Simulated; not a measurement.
# Cr4Sn8, PBE: a self-consistent calculation at fixed positions

Program: an electronic-structure code (development build), plane waves with its own PAW datasets. The cell is disordered. It was generated, and needn't be a real material.

## Input

Lengths are in Å, energies in eV and positions fractional. Keys for the starting density, mixing and convergence are left out.

```yaml
crystal:
  lattice:
    - [6.997313, -0.230144, -0.489281]
    - [0.233135, 6.50871, -0.503918]
    - [0.875564, -0.583052, 5.423296]
  atoms:
    - { symbol: Cr, position: [0.736777, 0.478341, 0.239559] }
    - { symbol: Cr, position: [0.869513, 0.156344, 0.873422] }
    - { symbol: Cr, position: [0.796662, 0.814251, 0.051234] }
    - { symbol: Cr, position: [0.907675, 0.499019, 0.662405] }
    - { symbol: Sn, position: [0.142123, 0.830744, 0.754363] }
    - { symbol: Sn, position: [0.361611, 0.519377, 0.441321] }
    - { symbol: Sn, position: [0.11027, 0.572404, 0.103528] }
    - { symbol: Sn, position: [0.618121, 0.806773, 0.627222] }
    - { symbol: Sn, position: [0.43841, 0.147896, 0.110852] }
    - { symbol: Sn, position: [0.487177, 0.524894, 0.906425] }
    - { symbol: Sn, position: [0.721718, 0.139398, 0.431469] }
    - { symbol: Sn, position: [0.24115, 0.228999, 0.721047] }
kpoints:
  mp_grid: { grid: [3, 3, 4], shift: [0.5, 0.0, 0.0] }
magnetization:
  spin_polarized: false
scf:
  occupations: { method: fermi_dirac }
  lower_state_search: "off"
hamiltonian:
  pseudopotentials: { kind: paw }
  xc: pbe
basis:
  ecutwfc: 420
```

## Result

- Free energy: -61694.0339 eV per cell, -5141.1695 eV per atom (its zero depends on the PAW datasets)
- Energy extrapolated to zero smearing: -61693.8153 eV per cell
- Valence electrons: 168
- k-points at the start of the run: 19
- Spin: not polarised

Electrons near each atom are the smooth valence density's integral over a sphere (radii in Å: Cr 1.40, Sn 1.40). The spheres may overlap, only waves up to 11 Å⁻¹ are summed, and the values aren't ionic charges.

| Atom | Electrons |
|---|---|
| Cr 1 | 13.44 |
| Cr 2 | 13.23 |
| Cr 3 | 13.32 |
| Cr 4 | 13.21 |
| Sn 5 | 12.46 |
| Sn 6 | 12.62 |
| Sn 7 | 12.49 |
| Sn 8 | 12.48 |
| Sn 9 | 12.37 |
| Sn 10 | 12.57 |
| Sn 11 | 12.49 |
| Sn 12 | 12.53 |

Long-wave Fourier components of the smooth valence density, as its integral over the cell times exp(-iG·r), in electrons:

| h k l | d, Å | Re | Im |
|---|---|---|---|
| 1 0 0 | 6.986 | -2.92 | 17.2 |
| 0 1 0 | 6.429 | -21.4 | -1.09 |
| 0 0 1 | 5.414 | 11.1 | 17.2 |
| 1 1 0 | 4.791 | -2.24 | 13.1 |
| 1 -1 0 | 4.673 | 3.13 | 2.82 |
| 0 1 -1 | 4.557 | 7.47 | -7.51 |
| 1 0 1 | 4.493 | 19.8 | 13.4 |
| 1 0 -1 | 4.093 | -4.76 | -14.1 |
| 1 -1 1 | 3.932 | -0.71 | -0.71 |
| 0 1 1 | 3.822 | 0.06 | 13.0 |
| 1 1 -1 | 3.711 | -16.8 | 6.36 |
| 2 0 0 | 3.493 | -18.5 | 9.36 |
| 1 1 1 | 3.476 | 13.5 | 10.2 |
| 1 -1 -1 | 3.242 | 18.9 | -18.6 |

This state isn't known to be the ground state.
